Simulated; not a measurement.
# S8Se4Cd4, PBE: a self-consistent calculation at fixed positions

Program: an electronic-structure code (development build), plane waves with its own PAW datasets. The cell is a known structure type with other elements put in, then strained and with its atoms displaced. It was generated, and needn't be a real material.

## Input

Lengths are in Å, energies in eV and positions fractional. Keys for the starting density, mixing and convergence are left out.

```yaml
crystal:
  lattice:
    - [14.160432, -0.07328, -0.067261]
    - [-0.021739, 4.206011, -0.089915]
    - [-0.03153, -0.142082, 6.752224]
  atoms:
    - { symbol: S, position: [0.461159, 0.265009, 0.770129] }
    - { symbol: S, position: [0.038134, 0.745001, 0.26269] }
    - { symbol: S, position: [0.960137, 0.249851, 0.739998] }
    - { symbol: S, position: [0.531573, 0.735053, 0.240604] }
    - { symbol: Se, position: [0.128684, 0.250955, 0.505399] }
    - { symbol: Se, position: [0.365753, 0.734955, 0.008132] }
    - { symbol: Se, position: [0.63339, 0.252308, 0.006224] }
    - { symbol: Se, position: [0.861816, 0.740704, 0.507229] }
    - { symbol: Cd, position: [0.444204, 0.236189, 0.390949] }
    - { symbol: Cd, position: [0.052608, 0.753404, 0.893564] }
    - { symbol: Cd, position: [0.946823, 0.229841, 0.107871] }
    - { symbol: Cd, position: [0.543556, 0.736897, 0.605497] }
    - { symbol: S, position: [0.292664, 0.257789, 0.230142] }
    - { symbol: S, position: [0.206818, 0.750535, 0.730064] }
    - { symbol: S, position: [0.791117, 0.235147, 0.261262] }
    - { symbol: S, position: [0.706037, 0.74362, 0.769018] }
kpoints:
  mp_grid: { grid: [2, 4, 3], shift: [0.0, 0.0, 0.5] }
magnetization:
  spin_polarized: false
scf:
  occupations: { method: fermi_dirac }
  lower_state_search: "off"
hamiltonian:
  pseudopotentials: { kind: paw }
  xc: pbe
total_charge: 1
basis:
  ecutwfc: 420
```

## Result

- Free energy: -62113.5787 eV per cell, -3882.0987 eV per atom (its zero depends on the PAW datasets)
- Energy extrapolated to zero smearing: -62113.4464 eV per cell
- Valence electrons: 191
- k-points at the start of the run: 14
- Spin: not polarised

Electrons near each atom are the smooth valence density's integral over a sphere (radii in Å: S 1.32, Se 1.40, Cd 1.40). The spheres may overlap, only waves up to 11 Å⁻¹ are summed, and the values aren't ionic charges.

| Atom | Electrons |
|---|---|
| S 1 | 5.16 |
| S 2 | 5.16 |
| S 3 | 5.15 |
| S 4 | 5.19 |
| Se 5 | 14.50 |
| Se 6 | 14.51 |
| Se 7 | 14.50 |
| Se 8 | 14.49 |
| Cd 9 | 18.82 |
| Cd 10 | 18.78 |
| Cd 11 | 18.79 |
| Cd 12 | 18.79 |
| S 13 | 5.01 |
| S 14 | 4.98 |
| S 15 | 4.99 |
| S 16 | 4.94 |

Long-wave Fourier components of the smooth valence density, as its integral over the cell times exp(-iG·r), in electrons:

| h k l | d, Å | Re | Im |
|---|---|---|---|
| 1 0 0 | 14.159 | -0.31 | -0.98 |
| 2 0 0 | 7.080 | 52.8 | 2.51 |
| 0 0 1 | 6.747 | 0.46 | -0.66 |
| 1 0 -1 | 6.114 | 12.7 | -1.10 |
| 1 0 1 | 6.068 | 12.6 | 2.10 |
| 2 0 -1 | 4.908 | -26.9 | -1.57 |
| 2 0 1 | 4.861 | 25.4 | -0.49 |
| 3 0 0 | 4.720 | -1.60 | -4.32 |
| 0 1 0 | 4.203 | -0.61 | 0.08 |
| 1 -1 0 | 4.041 | 2.51 | 1.08 |
| 1 1 0 | 4.018 | 4.10 | -0.33 |
| 3 0 -1 | 3.885 | 67.5 | 6.25 |
| 3 0 1 | 3.850 | 67.4 | 0.10 |
| 0 1 -1 | 3.638 | 38.0 | 2.15 |

This state isn't known to be the ground state.
